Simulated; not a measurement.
# Cl8Li6Mg, PBE: a self-consistent calculation at fixed positions

Program: an electronic-structure code (development build), plane waves with its own PAW datasets. The cell is a crystal's, with a point defect. It was generated, and needn't be a real material.

## Input

Lengths are in Å, energies in eV and positions fractional. Keys for the starting density, mixing and convergence are left out.

```yaml
crystal:
  lattice:
    - [-0.146767, 5.273839, 5.230234]
    - [4.981223, 0.130796, 4.952671]
    - [5.237986, 5.25304, -0.125967]
  atoms:
    - { symbol: Cl, position: [0.743934, 0.245839, 0.263107] }
    - { symbol: Cl, position: [0.222796, 0.755242, 0.251047] }
    - { symbol: Li, position: [0.238256, 0.805405, 0.723979] }
    - { symbol: Cl, position: [0.715535, 0.240099, 0.763456] }
    - { symbol: Cl, position: [0.184838, 0.255127, 0.738244] }
    - { symbol: Cl, position: [0.769351, 0.751622, 0.250038] }
    - { symbol: Cl, position: [0.327472, 0.236303, 0.201403] }
    - { symbol: Cl, position: [0.76918, 0.732546, 0.735024] }
    - { symbol: Li, position: [0.544573, 0.975041, 0.988825] }
    - { symbol: Cl, position: [0.525255, 0.984314, 0.493355] }
    - { symbol: Li, position: [0.02881, 0.501034, 0.466309] }
    - { symbol: Li, position: [0.001613, 0.437547, 0.027446] }
    - { symbol: Li, position: [0.524736, 0.418014, 0.996969] }
    - { symbol: Li, position: [0.019827, 0.003169, 0.522053] }
    - { symbol: Mg, position: [0.996757, 0.972003, 0.999897] }
kpoints:
  mp_grid: { grid: [3, 3, 3], shift: [0.5, 0.0, 0.0] }
magnetization:
  spin_polarized: false
scf:
  occupations: { method: fermi_dirac }
  lower_state_search: "off"
hamiltonian:
  pseudopotentials: { kind: paw }
  xc: pbe
basis:
  ecutwfc: 420
```

## Result

- Free energy: -11803.9489 eV per cell, -786.9299 eV per atom (its zero depends on the PAW datasets)
- Energy extrapolated to zero smearing: -11803.9051 eV per cell
- Valence electrons: 84
- k-points at the start of the run: 14
- Spin: not polarised

Electrons near each atom are the smooth valence density's integral over a sphere (radii in Å: Cl 1.28, Li 1.40, Mg 1.40). The spheres may overlap, only waves up to 11 Å⁻¹ are summed, and the values aren't ionic charges.

| Atom | Electrons |
|---|---|
| Cl 1 | 6.27 |
| Cl 2 | 6.25 |
| Li 3 | 2.55 |
| Cl 4 | 6.28 |
| Cl 5 | 6.27 |
| Cl 6 | 6.29 |
| Cl 7 | 6.31 |
| Cl 8 | 6.22 |
| Li 9 | 2.75 |
| Cl 10 | 6.31 |
| Li 11 | 2.87 |
| Li 12 | 2.67 |
| Li 13 | 3.38 |
| Li 14 | 2.47 |
| Mg 15 | 9.05 |

Long-wave Fourier components of the smooth valence density, as its integral over the cell times exp(-iG·r), in electrons:

| h k l | d, Å | Re | Im |
|---|---|---|---|
| 1 0 0 | 6.148 | 6.18 | 6.19 |
| 0 0 1 | 6.115 | 5.83 | -4.06 |
| 1 1 1 | 5.918 | 16.3 | -0.39 |
| 0 1 0 | 5.721 | 13.6 | -3.36 |
| 1 0 1 | 5.195 | 3.41 | 2.20 |
| 0 1 1 | 5.170 | 4.62 | -2.30 |
| 1 1 0 | 5.141 | -2.51 | 5.32 |
| 1 0 -1 | 3.797 | 7.80 | -1.91 |
| 2 1 1 | 3.711 | 0.22 | -7.02 |
| 1 1 2 | 3.708 | 2.39 | 3.66 |
| 1 -1 0 | 3.623 | 2.63 | -4.14 |
| 0 1 -1 | 3.600 | -1.17 | -3.09 |
| 1 2 1 | 3.510 | 8.59 | 5.10 |
| 0 1 2 | 3.198 | 8.09 | 1.29 |

This state isn't known to be the ground state.
